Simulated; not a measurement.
# Dy4Pt6Si4, r2SCAN: a self-consistent calculation at fixed positions

Program: an electronic-structure code (development build), plane waves with its own PAW datasets. The cell is a known structure type with other elements put in, at an estimated volume. It was generated, and needn't be a real material.

## Input

Lengths are in Å, energies in eV and positions fractional. Keys for the starting density, mixing and convergence are left out.

```yaml
crystal:
  lattice:
    - [6.52943099, 0.0, 0.0]
    - [0.0, 8.92726576, 0.0]
    - [0.0, 0.0, 4.14712731]
  atoms:
    - { symbol: Dy, position: [0.391, 0.16984, 0.0] }
    - { symbol: Dy, position: [0.609, 0.83016, 0.0] }
    - { symbol: Dy, position: [0.891, 0.33016, 0.0] }
    - { symbol: Dy, position: [0.109, 0.66984, 0.0] }
    - { symbol: Pt, position: [0.19141, 0.41333, 0.5] }
    - { symbol: Pt, position: [0.80859, 0.58667, 0.5] }
    - { symbol: Pt, position: [0.69141, 0.08667, 0.5] }
    - { symbol: Pt, position: [0.30859, 0.91333, 0.5] }
    - { symbol: Pt, position: [0.0, 0.0, 0.0] }
    - { symbol: Pt, position: [0.5, 0.5, 0.0] }
    - { symbol: Si, position: [0.0753, 0.1501, 0.5] }
    - { symbol: Si, position: [0.9247, 0.8499, 0.5] }
    - { symbol: Si, position: [0.5753, 0.3499, 0.5] }
    - { symbol: Si, position: [0.4247, 0.6501, 0.5] }
kpoints:
  mp_grid: { grid: [3, 2, 4], shift: [0.5, 0.5, 0.5] }
magnetization:
  spin_polarized: false
scf:
  occupations: { method: gaussian, width: 0.0984 }
  lower_state_search: standard
hamiltonian:
  pseudopotentials: { kind: paw }
  xc: r2scan
basis:
  ecutwfc: 500
```

## Result

- Free energy: -120246.8918 eV per cell, -8589.0637 eV per atom (its zero depends on the PAW datasets)
- Energy extrapolated to zero smearing: -120246.7181 eV per cell
- Valence electrons: 204
- k-points at the start of the run: 4
- Spin: not polarised

Electrons near each atom are the smooth valence density's integral over a sphere (radii in Å: Dy 1.40, Pt 1.40, Si 1.40). The spheres may overlap, only waves up to 11 Å⁻¹ are summed, and the values aren't ionic charges.

| Atom | Electrons |
|---|---|
| Dy 1 | 17.96 |
| Dy 2 | 17.96 |
| Dy 3 | 17.96 |
| Dy 4 | 17.96 |
| Pt 5 | 17.15 |
| Pt 6 | 17.15 |
| Pt 7 | 17.15 |
| Pt 8 | 17.15 |
| Pt 9 | 17.25 |
| Pt 10 | 17.25 |
| Si 11 | 3.77 |
| Si 12 | 3.77 |
| Si 13 | 3.77 |
| Si 14 | 3.77 |

Long-wave Fourier components of the smooth valence density, as its integral over the cell times exp(-iG·r), in electrons:

| h k l | d, Å | Re | Im |
|---|---|---|---|
| 1 1 0 | 5.270 | -7.91 | 0.00 |
| 1 -1 0 | 5.270 | -7.91 | 0.00 |
| 0 2 0 | 4.464 | 18.2 | 0.00 |
| 0 0 1 | 4.147 | 25.3 | 0.00 |
| 1 2 0 | 3.685 | 8.63 | 0.00 |
| 1 -2 0 | 3.685 | -8.63 | 0.00 |
| 2 0 0 | 3.265 | 2.57 | 0.00 |
| 1 1 1 | 3.259 | 15.3 | 0.00 |
| 1 1 -1 | 3.259 | 15.3 | 0.00 |
| 1 -1 1 | 3.259 | 15.3 | 0.00 |
| 1 -1 -1 | 3.259 | 15.3 | 0.00 |
| 2 1 0 | 3.066 | 25.4 | 0.00 |
| 2 -1 0 | 3.066 | -25.4 | 0.00 |
| 0 2 1 | 3.038 | -24.1 | 0.00 |

This state isn't known to be the ground state.
